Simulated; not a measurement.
# K2Er2, PBE +U: a self-consistent calculation at fixed positions

Program: an electronic-structure code (development build), plane waves with its own PAW datasets. The cell is a known structure type with other elements put in, at an estimated volume. It was generated, and needn't be a real material.

## Input

Lengths are in Å, energies in eV and positions fractional. Keys for the starting density, mixing and convergence are left out.

```yaml
crystal:
  lattice:
    - [0.0, 2.93161478, 2.93161478]
    - [2.93161478, 0.0, 2.93161478]
    - [5.86322956, 5.86322956, 0.0]
  atoms:
    - { symbol: K, position: [0.0, 0.0, 0.0] }
    - { symbol: K, position: [0.0, 0.0, 0.5] }
    - { symbol: Er, position: [0.5, 0.5, 0.25], spin: 3.0 }
    - { symbol: Er, position: [0.5, 0.5, 0.75], spin: 3.0 }
kpoints:
  mp_grid: { grid: [5, 5, 3], shift: [0.0, 0.0, 0.5] }
magnetization:
  spin_polarized: true
scf:
  occupations: { method: fermi_dirac }
hamiltonian:
  pseudopotentials: { kind: paw }
  xc: pbe
  hubbard:
    projectors: all-electron-ortho-atomic
    sites: [{ species: Er, l: f, u_eff: 2.16 }]
basis:
  ecutwfc: 420
```

## Result

- Free energy: -27242.8784 eV per cell, -6810.7196 eV per atom (its zero depends on the PAW datasets)
- Energy extrapolated to zero smearing: -27242.7680 eV per cell
- Valence electrons: 62
- k-points at the start of the run: 38 (the crystal's symmetry wasn't imposed)
- Spin: collinear
- Total spin moment of the cell: about 5.0 μB

Electrons near each atom are the smooth valence density's integral over a sphere (radii in Å: K 1.40, Er 1.40). The spheres may overlap, only waves up to 11 Å⁻¹ are summed, and the values aren't ionic charges. The spin moments are the program's own, from other spheres that don't overlap.

| Atom | Electrons | Spin moment, μB |
|---|---|---|
| K 1 | 8.17 | 0.02 |
| K 2 | 8.17 | 0.02 |
| Er 3 | 20.07 | 2.37 |
| Er 4 | 20.07 | 2.37 |

Long-wave Fourier components of the smooth valence density, as its integral over the cell times exp(-iG·r), in electrons:

| h k l | d, Å | Re | Im |
|---|---|---|---|
| 0 0 2 | 3.385 | -20.2 | 0.00 |
| 0 1 0 | 3.385 | -20.2 | 0.00 |
| 1 0 0 | 3.385 | -20.1 | 0.00 |
| 1 1 2 | 3.385 | -20.2 | 0.00 |
| 0 1 2 | 2.932 | 38.0 | 0.00 |
| 1 0 2 | 2.932 | 38.0 | 0.00 |
| 1 1 0 | 2.932 | 38.0 | 0.00 |
| 0 1 3 | 2.257 | 0.00 | 0.03 |
| 1 1 -1 | 2.257 | 0.00 | 0.03 |
| 1 2 2 | 2.073 | 27.9 | 0.00 |
| 2 1 2 | 2.073 | 27.9 | 0.00 |
| 0 1 -2 | 2.073 | 27.9 | 0.00 |
| 1 0 -2 | 2.073 | 27.9 | 0.00 |
| 1 1 4 | 2.073 | 27.9 | 0.00 |

This state isn't known to be the ground state. An open f shell has many self-consistent states, and a run often ends in a higher one.
